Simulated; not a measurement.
# Ni3Se2Pb2, PBE with spin-orbit coupling: a self-consistent calculation at fixed positions

Program: an electronic-structure code (development build), plane waves with its own PAW datasets. The cell is strained, with displaced atoms. It was generated, and needn't be a real material.

## Input

Lengths are in Å, energies in eV and positions fractional. Keys for the starting density, mixing and convergence are left out.

```yaml
crystal:
  lattice:
    - [2.947313, 4.778928, -0.281582]
    - [-2.755823, 4.668371, -0.078939]
    - [-0.235637, -3.325573, 4.827454]
  atoms:
    - { symbol: Ni, position: [0.968865, 0.028466, 0.483881], spin: 2, spin_axis: [-0.04016, -0.56685, 0.82284] }
    - { symbol: Ni, position: [0.514926, 0.004856, 0.535906], spin: 2, spin_axis: [-0.04016, -0.56685, 0.82284] }
    - { symbol: Ni, position: [0.996621, 0.497923, 0.466238], spin: 2, spin_axis: [-0.04016, -0.56685, 0.82284] }
    - { symbol: Se, position: [0.264751, 0.279266, 0.846411] }
    - { symbol: Se, position: [0.735437, 0.717826, 0.205509] }
    - { symbol: Pb, position: [0.539926, 0.488622, 0.526809] }
    - { symbol: Pb, position: [0.970078, 0.955205, 0.912095] }
kpoints:
  mp_grid: { grid: [4, 4, 4], shift: [0.0, 0.0, 0.0] }
magnetization:
  noncollinear: true
  spin_orbit: true
scf:
  occupations: { method: fermi_dirac }
hamiltonian:
  pseudopotentials: { kind: paw_fr }
  xc: pbe
basis:
  ecutwfc: 420
```

## Result

- Free energy: -52347.4961 eV per cell, -7478.2137 eV per atom (its zero depends on the PAW datasets)
- Energy extrapolated to zero smearing: -52347.4458 eV per cell
- Valence electrons: 114
- k-points at the start of the run: 64
- Spin: spinor wavefunctions, with every site's spin moment under 0.01 μB

Electrons near each atom are the smooth valence density's integral over a sphere (radii in Å: Ni 1.38, Se 1.40, Pb 1.40). The spheres may overlap, only waves up to 11 Å⁻¹ are summed, and the values aren't ionic charges.

| Atom | Electrons |
|---|---|
| Ni 1 | 18.27 |
| Ni 2 | 17.91 |
| Ni 3 | 18.42 |
| Se 4 | 15.29 |
| Se 5 | 16.02 |
| Pb 6 | 12.12 |
| Pb 7 | 12.20 |

Long-wave Fourier components of the smooth valence density, as its integral over the cell times exp(-iG·r), in electrons:

| h k l | d, Å | Re | Im |
|---|---|---|---|
| 0 0 1 | 4.689 | -36.9 | 3.97 |
| 1 1 -1 | 4.570 | 11.4 | -1.33 |
| 0 1 0 | 4.569 | 10.1 | -1.40 |
| 1 0 0 | 4.530 | 13.2 | 9.38 |
| 1 0 -1 | 4.251 | -20.2 | -4.76 |
| 0 1 -1 | 3.923 | -20.3 | -6.24 |
| 1 1 0 | 3.788 | -21.3 | 3.94 |
| 1 1 -2 | 2.923 | 17.8 | 0.99 |
| 0 1 1 | 2.865 | 15.5 | 9.38 |
| 1 -1 0 | 2.845 | 20.4 | 2.55 |
| 2 1 -1 | 2.792 | 20.7 | -1.12 |
| 1 0 1 | 2.741 | 15.7 | -12.2 |
| 1 2 -1 | 2.709 | 20.7 | 11.8 |
| 1 0 -2 | 2.557 | -3.33 | -19.2 |

This state isn't known to be the ground state.
